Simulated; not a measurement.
# Li4Te2, a composed functional: a self-consistent calculation at fixed positions

Program: an electronic-structure code (development build), plane waves with its own PAW datasets. The cell is strained, with displaced atoms. It was generated, and needn't be a real material.

## Input

Lengths are in Å, energies in eV and positions fractional. Keys for the starting density, mixing and convergence are left out.

```yaml
crystal:
  lattice:
    - [-3.477012, 6.792587, 3.599349]
    - [3.34878, 0.057561, 3.355994]
    - [3.299563, 3.25418, 0.106777]
  atoms:
    - { symbol: Li, position: [0.116823, 0.388587, 0.264865] }
    - { symbol: Li, position: [0.624416, 0.841716, 0.261878] }
    - { symbol: Li, position: [0.373359, 0.13059, 0.741996] }
    - { symbol: Li, position: [0.875746, 0.612814, 0.762252] }
    - { symbol: Te, position: [0.993972, 0.978515, 0.998437] }
    - { symbol: Te, position: [0.491352, 0.466793, 0.005056] }
kpoints:
  mp_grid: { grid: [3, 5, 5], shift: [0.0, 0.0, 0.5] }
magnetization:
  spin_polarized: false
scf:
  occupations: { method: cold, width: 0.1982 }
  lower_state_search: "off"
hamiltonian:
  pseudopotentials: { kind: paw }
  xc: { exchange: r2scan, correlation: pbe }
basis:
  ecutwfc: 500
```

## Result

- Free energy: -14816.8056 eV per cell, -2469.4676 eV per atom (its zero depends on the PAW datasets)
- Energy extrapolated to zero smearing: -14816.8056 eV per cell
- Valence electrons: 44
- k-points at the start of the run: 38
- Spin: not polarised

Electrons near each atom are the smooth valence density's integral over a sphere (radii in Å: Li 1.40, Te 1.40). The spheres may overlap, only waves up to 11 Å⁻¹ are summed, and the values aren't ionic charges.

| Atom | Electrons |
|---|---|
| Li 1 | 2.55 |
| Li 2 | 2.51 |
| Li 3 | 2.53 |
| Li 4 | 2.52 |
| Te 5 | 14.22 |
| Te 6 | 14.21 |

Long-wave Fourier components of the smooth valence density, as the integral over the cell of the density times exp(-iG·r), in electrons:

| h k l | d, Å | Re | Im |
|---|---|---|---|
| 1 0 0 | 7.995 | 0.11 | -0.18 |
| 0 1 1 | 4.025 | 0.50 | 0.11 |
| 2 0 0 | 3.998 | 23.5 | 2.18 |
| 0 1 0 | 3.978 | -0.46 | -0.60 |
| 1 1 1 | 3.897 | 22.6 | 4.72 |
| 1 0 1 | 3.891 | 0.24 | 0.46 |
| 1 -1 0 | 3.808 | 22.5 | -2.91 |
| 0 0 1 | 3.732 | 22.0 | -0.23 |
| 1 1 0 | 3.357 | 12.6 | 4.07 |
| 1 -1 -1 | 3.355 | 13.0 | -2.56 |
| 2 0 1 | 3.304 | 12.8 | 1.81 |
| 2 1 1 | 3.142 | 0.41 | -0.94 |
| 2 -1 0 | 3.071 | -0.67 | 0.71 |
| 1 0 -1 | 3.032 | 0.10 | -0.32 |

This state isn't known to be the ground state.
